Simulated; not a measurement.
# In2IrSr, PBEsol: a self-consistent calculation at fixed positions

Program: an electronic-structure code (development build), plane waves with its own PAW datasets. The cell is a known structure type with other elements put in, at an estimated volume. It was generated, and needn't be a real material.

## Input

Lengths are in Å, energies in eV and positions fractional. Keys for the starting density, mixing and convergence are left out.

```yaml
crystal:
  lattice:
    - [0.0, 3.574623, 3.574623]
    - [3.574623, 0.0, 3.574623]
    - [3.574623, 3.574623, 0.0]
  atoms:
    - { symbol: In, position: [0.25, 0.25, 0.25] }
    - { symbol: In, position: [0.75, 0.75, 0.75] }
    - { symbol: Ir, position: [0.0, 0.0, 0.0] }
    - { symbol: Sr, position: [0.5, 0.5, 0.5] }
kpoints:
  mp_grid: { grid: [4, 4, 4], shift: [0.0, 0.0, 0.0] }
magnetization:
  spin_polarized: false
scf:
  occupations: { method: fermi_dirac, width: 0.1234 }
  lower_state_search: "off"
hamiltonian:
  pseudopotentials: { kind: paw }
  xc: pbesol
basis:
  ecutwfc: 420
```

## Result

- Free energy: -26342.4510 eV per cell, -6585.6127 eV per atom (its zero depends on the PAW datasets)
- Energy extrapolated to zero smearing: -26342.4085 eV per cell
- Valence electrons: 53
- k-points at the start of the run: 8
- Spin: not polarised

Electrons near each atom are the smooth valence density's integral over a sphere (radii in Å: In 1.40, Ir 1.40, Sr 1.40). The spheres may overlap, only waves up to 11 Å⁻¹ are summed, and the values aren't ionic charges.

| Atom | Electrons |
|---|---|
| In 1 | 11.47 |
| In 2 | 11.47 |
| Ir 3 | 15.63 |
| Sr 4 | 8.21 |

Long-wave Fourier components of the smooth valence density, as the integral over the cell of the density times exp(-iG·r), in electrons:

| h k l | d, Å | Re | Im |
|---|---|---|---|
| 0 0 1 | 4.128 | 6.44 | 0.00 |
| 0 1 0 | 4.128 | 6.44 | 0.00 |
| 1 0 0 | 4.128 | 6.44 | 0.00 |
| 1 1 1 | 4.128 | 6.44 | 0.00 |
| 0 1 1 | 3.575 | -0.16 | 0.00 |
| 1 0 1 | 3.575 | -0.16 | 0.00 |
| 1 1 0 | 3.575 | -0.16 | 0.00 |
| 0 1 -1 | 2.528 | 24.4 | 0.00 |
| 1 0 -1 | 2.528 | 24.4 | 0.00 |
| 1 1 2 | 2.528 | 24.4 | 0.00 |
| 1 2 1 | 2.528 | 24.4 | 0.00 |
| 1 -1 0 | 2.528 | 24.4 | 0.00 |
| 2 1 1 | 2.528 | 24.4 | 0.00 |
| 0 1 2 | 2.156 | 3.64 | 0.00 |

This state isn't known to be the ground state.
